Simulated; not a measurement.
# ZrSnHGa, PBE: a self-consistent calculation at fixed positions

Program: an electronic-structure code (development build), plane waves with its own PAW datasets. The cell is a known structure type with other elements put in, at an estimated volume. It was generated, and needn't be a real material.

## Input

Lengths are in Å, energies in eV and positions fractional. Keys for the starting density, mixing and convergence are left out.

```yaml
crystal:
  lattice:
    - [4.158639, 0.0, 0.0]
    - [-2.079319, 3.601491, 0.0]
    - [0.0, 0.0, 4.815706]
  atoms:
    - { symbol: Zr, position: [0.0, 0.0, 0.0] }
    - { symbol: Sn, position: [0.3333, 0.6667, 0.4521] }
    - { symbol: H, position: [0.6667, 0.3333, 0.9366] }
    - { symbol: Ga, position: [0.6667, 0.3333, 0.6006] }
kpoints:
  mp_grid: { grid: [5, 5, 4], shift: [0.0, 0.0, 0.0] }
magnetization:
  spin_polarized: false
scf:
  occupations: { method: gaussian, width: 0.0352 }
  lower_state_search: "off"
hamiltonian:
  pseudopotentials: { kind: paw }
  xc: pbe
basis:
  ecutwfc: 420
```

## Result

- Free energy: -14005.7040 eV per cell, -3501.4260 eV per atom (its zero depends on the PAW datasets)
- Energy extrapolated to zero smearing: -14005.7027 eV per cell
- Valence electrons: 40
- k-points at the start of the run: 33
- Spin: not polarised

Electrons near each atom are the smooth valence density's integral over a sphere (radii in Å: Zr 1.40, Sn 1.40, H 0.66, Ga 1.40). The spheres may overlap, only waves up to 11 Å⁻¹ are summed, and the values aren't ionic charges.

| Atom | Electrons |
|---|---|
| Zr 1 | 9.85 |
| Sn 2 | 12.53 |
| H 3 | 0.67 |
| Ga 4 | 12.51 |

Long-wave Fourier components of the smooth valence density, as its integral over the cell times exp(-iG·r), in electrons:

| h k l | d, Å | Re | Im |
|---|---|---|---|
| 0 0 1 | 4.816 | -9.92 | 3.58 |
| 1 0 0 | 3.602 | -2.99 | 1.11 |
| 0 1 0 | 3.602 | -2.99 | -1.11 |
| 1 -1 0 | 3.602 | -3.01 | -1.11 |
| 0 1 1 | 2.884 | 19.4 | -2.36 |
| 0 1 -1 | 2.884 | 5.82 | 0.76 |
| 1 0 1 | 2.884 | 5.82 | -0.76 |
| 1 0 -1 | 2.884 | 19.4 | 2.36 |
| 1 -1 1 | 2.884 | 19.4 | -2.36 |
| 1 -1 -1 | 2.884 | 5.83 | 0.76 |
| 0 0 2 | 2.408 | 12.6 | -3.48 |
| 1 1 0 | 2.079 | 16.5 | 0.00 |
| 1 -2 0 | 2.079 | 16.5 | 0.00 |
| 2 -1 0 | 2.079 | 16.5 | 0.00 |

This state isn't known to be the ground state.
